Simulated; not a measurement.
# PbTiO3, r2SCAN0: a self-consistent calculation at fixed positions

Program: an electronic-structure code (development build), plane waves with its own PAW datasets. The cell matches entry 2107525 of the Crystallography Open Database, at 1.045 times its volume per atom.

## Input

Lengths are in Å, energies in eV and positions fractional. Keys for the starting density, mixing and convergence are left out.

```yaml
crystal:
  lattice:
    - [3.99242621, 0.0, 0.0]
    - [0.0, 3.99242621, 0.0]
    - [0.0, 0.0, 4.12882573]
  atoms:
    - { symbol: Pb, position: [0.0, 0.0, 0.0], spin: 0.0 }
    - { symbol: Ti, position: [0.5, 0.5, 0.5284], spin: 1.0 }
    - { symbol: O, position: [0.5, 0.5, 0.084], spin: 0.0 }
    - { symbol: O, position: [0.5, 0.0, 0.582], spin: 0.0 }
    - { symbol: O, position: [0.0, 0.5, 0.582], spin: 0.0 }
kpoints:
  mp_grid: { grid: [3, 3, 3], shift: [0, 0, 0] }
magnetization:
  spin_polarized: true
scf:
  occupations: { method: fermi_dirac }
hamiltonian:
  pseudopotentials: { kind: paw }
  xc: r2scan0
basis:
  ecutwfc: 500
```

## Result

The hybrid ran on the mesh above. Its free energy and density were then corrected to a 5×5×4 mesh, by adding the change that an r2SCAN run showed between the two meshes.

- Free energy: -16130.3201 eV per cell, -3226.0640 eV per atom (its zero depends on the PAW datasets)
- Valence electrons: 44
- k-points at the start of the run: 6
- Spin: collinear, with every site's spin moment under 0.01 μB

Electrons near each atom are the smooth valence density's integral over a sphere (radii in Å: Pb 1.40, Ti 1.40, O 0.95). The spheres may overlap, only waves up to 11 Å⁻¹ are summed, and the values aren't ionic charges.

| Atom | Electrons |
|---|---|
| Pb 1 | 11.73 |
| Ti 2 | 11.57 |
| O 3 | 5.72 |
| O 4 | 5.73 |
| O 5 | 5.73 |

Long-wave Fourier components of the smooth valence density, as its integral over the cell times exp(-iG·r), in electrons:

| h k l | d, Å | Re | Im |
|---|---|---|---|
| 0 0 1 | 4.129 | -3.55 | 4.00 |
| 0 1 0 | 3.992 | -4.30 | 0.00 |
| 1 0 0 | 3.992 | -4.30 | 0.00 |
| 0 1 1 | 2.870 | 10.0 | 1.02 |
| 0 1 -1 | 2.870 | 10.0 | -1.02 |
| 1 0 1 | 2.870 | 10.0 | 1.02 |
| 1 0 -1 | 2.870 | 10.0 | -1.02 |
| 1 1 0 | 2.823 | 9.31 | 0.00 |
| 1 -1 0 | 2.823 | 9.31 | 0.00 |
| 1 1 1 | 2.330 | 9.56 | -4.55 |
| 1 1 -1 | 2.330 | 9.56 | 4.55 |
| 1 -1 1 | 2.330 | 9.56 | -4.55 |
| 1 -1 -1 | 2.330 | 9.56 | 4.55 |
| 0 0 2 | 2.064 | 14.0 | -9.99 |

This state isn't known to be the ground state. A hybrid can settle in a wrong state on a partly filled d or f shell, so these values are doubtful.
